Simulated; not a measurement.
# U2Pb6, r2SCAN: a self-consistent calculation at fixed positions

Program: an electronic-structure code (development build), plane waves with its own PAW datasets. The cell matches entry 1522379 of the Crystallography Open Database, at 1.032 times its volume per atom.

## Input

Lengths are in Å, energies in eV and positions fractional. Keys for the starting density, mixing and convergence are left out.

```yaml
crystal:
  lattice:
    - [4.84112646, 0.0, 0.0]
    - [0.0, 9.68225291, 0.0]
    - [0.0, 0.0, 4.84112646]
  atoms:
    - { symbol: U, position: [0.0, 0.0, 0.0], spin: 2.0 }
    - { symbol: U, position: [0.0, 0.5, 0.0], spin: -2.0 }
    - { symbol: Pb, position: [0.0, 0.25, 0.5], spin: 0.0 }
    - { symbol: Pb, position: [0.0, 0.75, 0.5], spin: 0.0 }
    - { symbol: Pb, position: [0.5, 0.0, 0.5], spin: 0.0 }
    - { symbol: Pb, position: [0.5, 0.5, 0.5], spin: 0.0 }
    - { symbol: Pb, position: [0.5, 0.25, 0.0], spin: 0.0 }
    - { symbol: Pb, position: [0.5, 0.75, 0.0], spin: 0.0 }
kpoints:
  mp_grid: { grid: [4, 2, 4], shift: [0.5, 0.0, 0.5] }
magnetization:
  spin_polarized: true
scf:
  occupations: { method: cold, width: 0.044 }
hamiltonian:
  pseudopotentials: { kind: paw }
  xc: r2scan
basis:
  ecutwfc: 500
```

## Result

- Free energy: -99724.5188 eV per cell, -12465.5649 eV per atom (its zero depends on the PAW datasets)
- Energy extrapolated to zero smearing: -99724.5191 eV per cell
- Valence electrons: 112
- k-points at the start of the run: 6
- Spin: collinear
- Total spin moment of the cell: about 0.0 μB

Electrons near each atom are the smooth valence density's integral over a sphere (radii in Å: U 1.40, Pb 1.40). The spheres may overlap, only waves up to 11 Å⁻¹ are summed, and the values aren't ionic charges. The spin moments are the program's own, from other spheres that don't overlap.

| Atom | Electrons | Spin moment, μB |
|---|---|---|
| U 1 | 10.86 | 2.78 |
| U 2 | 10.86 | -2.78 |
| Pb 3 | 12.10 | 0.00 |
| Pb 4 | 12.10 | 0.00 |
| Pb 5 | 12.10 | 0.00 |
| Pb 6 | 12.10 | 0.00 |
| Pb 7 | 12.10 | 0.00 |
| Pb 8 | 12.10 | 0.00 |

Long-wave Fourier components of the smooth valence density, as the integral over the cell of the density times exp(-iG·r), in electrons:

| h k l | d, Å | Re | Im |
|---|---|---|---|
| 0 0 1 | 4.841 | -2.58 | 0.00 |
| 1 0 0 | 4.841 | -2.58 | 0.00 |
| 0 2 0 | 4.841 | -2.61 | 0.00 |
| 1 0 1 | 3.423 | -3.82 | 0.00 |
| 1 0 -1 | 3.423 | -3.82 | 0.00 |
| 0 2 1 | 3.423 | -3.83 | 0.00 |
| 0 2 -1 | 3.423 | -3.83 | 0.00 |
| 1 2 0 | 3.423 | -3.83 | 0.00 |
| 1 -2 0 | 3.423 | -3.83 | 0.00 |
| 1 2 1 | 2.795 | 51.3 | 0.00 |
| 1 2 -1 | 2.795 | 51.3 | 0.00 |
| 1 -2 1 | 2.795 | 51.3 | 0.00 |
| 1 -2 -1 | 2.795 | 51.3 | 0.00 |
| 0 0 2 | 2.421 | 41.8 | 0.00 |

This state isn't known to be the ground state. An open f shell has many self-consistent states, and a run often ends in a higher one.
